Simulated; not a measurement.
# Ga2Zr2P2F2, a composed functional: a self-consistent calculation at fixed positions

Program: an electronic-structure code (development build), plane waves with its own PAW datasets. The cell is a known structure type with other elements put in, at an estimated volume. It was generated, and needn't be a real material.

## Input

Lengths are in Å, energies in eV and positions fractional. Keys for the starting density, mixing and convergence are left out.

```yaml
crystal:
  lattice:
    - [3.898741, 0.0, 0.0]
    - [0.0, 3.898741, 0.0]
    - [0.0, 0.0, 8.866055]
  atoms:
    - { symbol: Ga, position: [0.25, 0.25, 0.33343] }
    - { symbol: Ga, position: [0.75, 0.75, 0.66657] }
    - { symbol: Zr, position: [0.25, 0.75, 0.0] }
    - { symbol: Zr, position: [0.75, 0.25, 0.0] }
    - { symbol: P, position: [0.75, 0.75, 0.1444] }
    - { symbol: P, position: [0.25, 0.25, 0.8556] }
    - { symbol: F, position: [0.25, 0.75, 0.5] }
    - { symbol: F, position: [0.75, 0.25, 0.5] }
kpoints:
  mp_grid: { grid: [5, 5, 2], shift: [0.5, 0.5, 0.5] }
magnetization:
  spin_polarized: false
scf:
  occupations: { method: gaussian, width: 0.0359 }
  lower_state_search: "off"
hamiltonian:
  pseudopotentials: { kind: paw }
  xc:
    exchange: { pbe: { weight: 1.0, kappa: 1.079, mu: 0.2586 } }
    correlation: pbe
basis:
  ecutwfc: 420
```

## Result

- Free energy: -19187.2837 eV per cell, -2398.4105 eV per atom (its zero depends on the PAW datasets)
- Energy extrapolated to zero smearing: -19187.2820 eV per cell
- Valence electrons: 74
- k-points at the start of the run: 6
- Spin: not polarised

Electrons near each atom are the smooth valence density's integral over a sphere (radii in Å: Ga 1.40, Zr 1.40, P 1.39, F 0.96). The spheres may overlap, only waves up to 11 Å⁻¹ are summed, and the values aren't ionic charges.

| Atom | Electrons |
|---|---|
| Ga 1 | 11.49 |
| Ga 2 | 11.49 |
| Zr 3 | 11.01 |
| Zr 4 | 11.01 |
| P 5 | 5.38 |
| P 6 | 5.38 |
| F 7 | 6.62 |
| F 8 | 6.62 |

Long-wave Fourier components of the smooth valence density, as its integral over the cell times exp(-iG·r), in electrons:

| h k l | d, Å | Re | Im |
|---|---|---|---|
| 0 0 1 | 8.866 | 1.41 | 0.00 |
| 0 0 2 | 4.433 | 17.5 | 0.00 |
| 0 1 1 | 3.569 | -13.0 | 0.00 |
| 0 1 -1 | 3.569 | 13.0 | 0.00 |
| 1 0 1 | 3.569 | -13.0 | 0.00 |
| 1 0 -1 | 3.569 | 13.0 | 0.00 |
| 0 0 3 | 2.955 | 15.7 | 0.00 |
| 0 1 2 | 2.928 | 18.9 | 0.00 |
| 0 1 -2 | 2.928 | -18.9 | 0.00 |
| 1 0 2 | 2.928 | 18.9 | 0.00 |
| 1 0 -2 | 2.928 | -18.9 | 0.00 |
| 1 1 0 | 2.757 | 0.95 | 0.00 |
| 1 -1 0 | 2.757 | -0.95 | 0.00 |
| 1 1 1 | 2.632 | 6.62 | 0.00 |

This state isn't known to be the ground state.
